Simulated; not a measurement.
# O4Au2Rb2Ag4, PBE: a self-consistent calculation at fixed positions

Program: an electronic-structure code (development build), plane waves with its own PAW datasets. The cell is a known structure type with other elements put in, then strained and with its atoms displaced. It was generated, and needn't be a real material.

## Input

Lengths are in Å, energies in eV and positions fractional. Keys for the starting density, mixing and convergence are left out.

```yaml
crystal:
  lattice:
    - [9.852982, 0.033607, 0.034482]
    - [0.018924, 5.531813, 0.024962]
    - [0.014194, 0.018247, 4.065117]
  atoms:
    - { symbol: O, position: [0.666044, 0.27164, 0.49794] }
    - { symbol: O, position: [0.338308, 0.726855, 0.520462] }
    - { symbol: O, position: [0.158068, 0.197038, 0.007934] }
    - { symbol: O, position: [0.829765, 0.774015, 0.991214] }
    - { symbol: Au, position: [0.498973, 0.50588, 0.482048] }
    - { symbol: Au, position: [0.994235, 0.992426, 0.988517] }
    - { symbol: Rb, position: [0.494423, 0.981903, 0.975242] }
    - { symbol: Rb, position: [0.012697, 0.494142, 0.497606] }
    - { symbol: Ag, position: [0.731061, 0.409985, 0.010843] }
    - { symbol: Ag, position: [0.262537, 0.57866, 0.985805] }
    - { symbol: Ag, position: [0.231351, 0.075433, 0.47983] }
    - { symbol: Ag, position: [0.778093, 0.932559, 0.494705] }
kpoints:
  mp_grid: { grid: [2, 3, 5], shift: [0.5, 0.0, 0.0] }
magnetization:
  spin_polarized: false
scf:
  occupations: { method: fermi_dirac }
  lower_state_search: "off"
hamiltonian:
  pseudopotentials: { kind: paw }
  xc: pbe
basis:
  ecutwfc: 420
```

## Result

- Free energy: -65458.7340 eV per cell, -5454.8945 eV per atom (its zero depends on the PAW datasets)
- Energy extrapolated to zero smearing: -65458.7236 eV per cell
- Valence electrons: 156
- k-points at the start of the run: 15
- Spin: not polarised

Electrons near each atom are the smooth valence density's integral over a sphere (radii in Å: O 0.95, Au 1.40, Rb 1.40, Ag 1.40). The spheres may overlap, only waves up to 11 Å⁻¹ are summed, and the values aren't ionic charges.

| Atom | Electrons |
|---|---|
| O 1 | 5.57 |
| O 2 | 5.61 |
| O 3 | 5.61 |
| O 4 | 5.58 |
| Au 5 | 17.96 |
| Au 6 | 18.05 |
| Rb 7 | 7.51 |
| Rb 8 | 7.51 |
| Ag 9 | 18.01 |
| Ag 10 | 17.98 |
| Ag 11 | 18.06 |
| Ag 12 | 18.06 |

Long-wave Fourier components of the smooth valence density, as its integral over the cell times exp(-iG·r), in electrons:

| h k l | d, Å | Re | Im |
|---|---|---|---|
| 1 0 0 | 9.853 | 1.67 | -0.29 |
| 0 1 0 | 5.532 | 2.33 | 0.36 |
| 2 0 0 | 4.926 | -28.5 | 1.07 |
| 1 1 0 | 4.837 | 30.0 | 0.66 |
| 1 -1 0 | 4.809 | 24.9 | 1.47 |
| 0 0 1 | 4.065 | 0.05 | -1.25 |
| 1 0 1 | 3.767 | 21.1 | 1.98 |
| 1 0 -1 | 3.748 | 19.0 | -0.15 |
| 2 1 0 | 3.691 | -24.5 | 6.17 |
| 2 -1 0 | 3.667 | 22.7 | 0.89 |
| 0 1 1 | 3.290 | -12.4 | 1.59 |
| 3 0 0 | 3.284 | -3.72 | -0.42 |
| 0 1 -1 | 3.262 | -6.76 | 0.02 |
| 2 0 1 | 3.146 | -2.39 | 0.33 |

This state isn't known to be the ground state.
